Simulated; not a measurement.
# CoV2O6, a composed functional: a self-consistent calculation at fixed positions

Program: an electronic-structure code (development build), plane waves with its own PAW datasets. The cell is disordered. It was generated, and needn't be a real material.

## Input

Lengths are in Å, energies in eV and positions fractional. Keys for the starting density, mixing and convergence are left out.

```yaml
crystal:
  lattice:
    - [4.642913, 0.578662, -0.0524]
    - [1.031734, 4.452252, 0.356878]
    - [0.267113, -0.812447, 5.084228]
  atoms:
    - { symbol: Co, position: [0.29338, 0.141458, 0.921135] }
    - { symbol: V, position: [0.391952, 0.318565, 0.422801] }
    - { symbol: V, position: [0.004024, 0.9546, 0.518391] }
    - { symbol: O, position: [0.707434, 0.746854, 0.78207] }
    - { symbol: O, position: [0.541496, 0.459206, 0.84562] }
    - { symbol: O, position: [0.780173, 0.103402, 0.97775] }
    - { symbol: O, position: [0.73904, 0.600247, 0.419547] }
    - { symbol: O, position: [0.064904, 0.715623, 0.927597] }
    - { symbol: O, position: [0.359359, 0.729402, 0.146655] }
kpoints:
  mp_grid: { grid: [4, 4, 4], shift: [0.0, 0.0, 0.0] }
magnetization:
  spin_polarized: false
scf:
  occupations: { method: fermi_dirac }
  lower_state_search: "off"
hamiltonian:
  pseudopotentials: { kind: paw }
  xc:
    exchange: { pbe: { weight: 1.0, kappa: 0.584, mu: 0.1326 } }
    correlation: pbesol
total_charge: 2
basis:
  ecutwfc: 420
```

## Result

- Free energy: -14229.6499 eV per cell, -1581.0722 eV per atom (its zero depends on the PAW datasets)
- Energy extrapolated to zero smearing: -14229.4528 eV per cell
- Valence electrons: 77
- k-points at the start of the run: 36
- Spin: not polarised

Electrons near each atom are the smooth valence density's integral over a sphere (radii in Å: Co 1.39, V 1.40, O 0.95). The spheres may overlap, only waves up to 11 Å⁻¹ are summed, and the values aren't ionic charges.

| Atom | Electrons |
|---|---|
| Co 1 | 16.01 |
| V 2 | 11.38 |
| V 3 | 11.38 |
| O 4 | 5.24 |
| O 5 | 5.26 |
| O 6 | 5.26 |
| O 7 | 5.20 |
| O 8 | 5.25 |
| O 9 | 5.27 |

Long-wave Fourier components of the smooth valence density, as its integral over the cell times exp(-iG·r), in electrons:

| h k l | d, Å | Re | Im |
|---|---|---|---|
| 0 0 1 | 5.139 | 5.72 | 9.17 |
| 1 0 0 | 4.391 | -5.89 | -10.1 |
| 0 1 0 | 4.294 | 7.54 | -3.70 |
| 1 1 0 | 3.792 | 0.33 | 5.86 |
| 0 1 -1 | 3.427 | 4.45 | -7.86 |
| 1 0 1 | 3.417 | -7.51 | -5.63 |
| 1 0 -1 | 3.265 | -3.25 | -9.75 |
| 0 1 1 | 3.178 | 6.00 | 2.70 |
| 1 1 -1 | 3.093 | -7.78 | -0.33 |
| 1 1 1 | 3.012 | -5.40 | -10.4 |
| 1 -1 0 | 2.648 | 23.3 | -15.9 |
| 0 0 2 | 2.570 | 19.5 | 22.2 |
| 1 -1 1 | 2.429 | -5.60 | 7.22 |
| 2 1 0 | 2.303 | 8.59 | 9.11 |

This state isn't known to be the ground state.
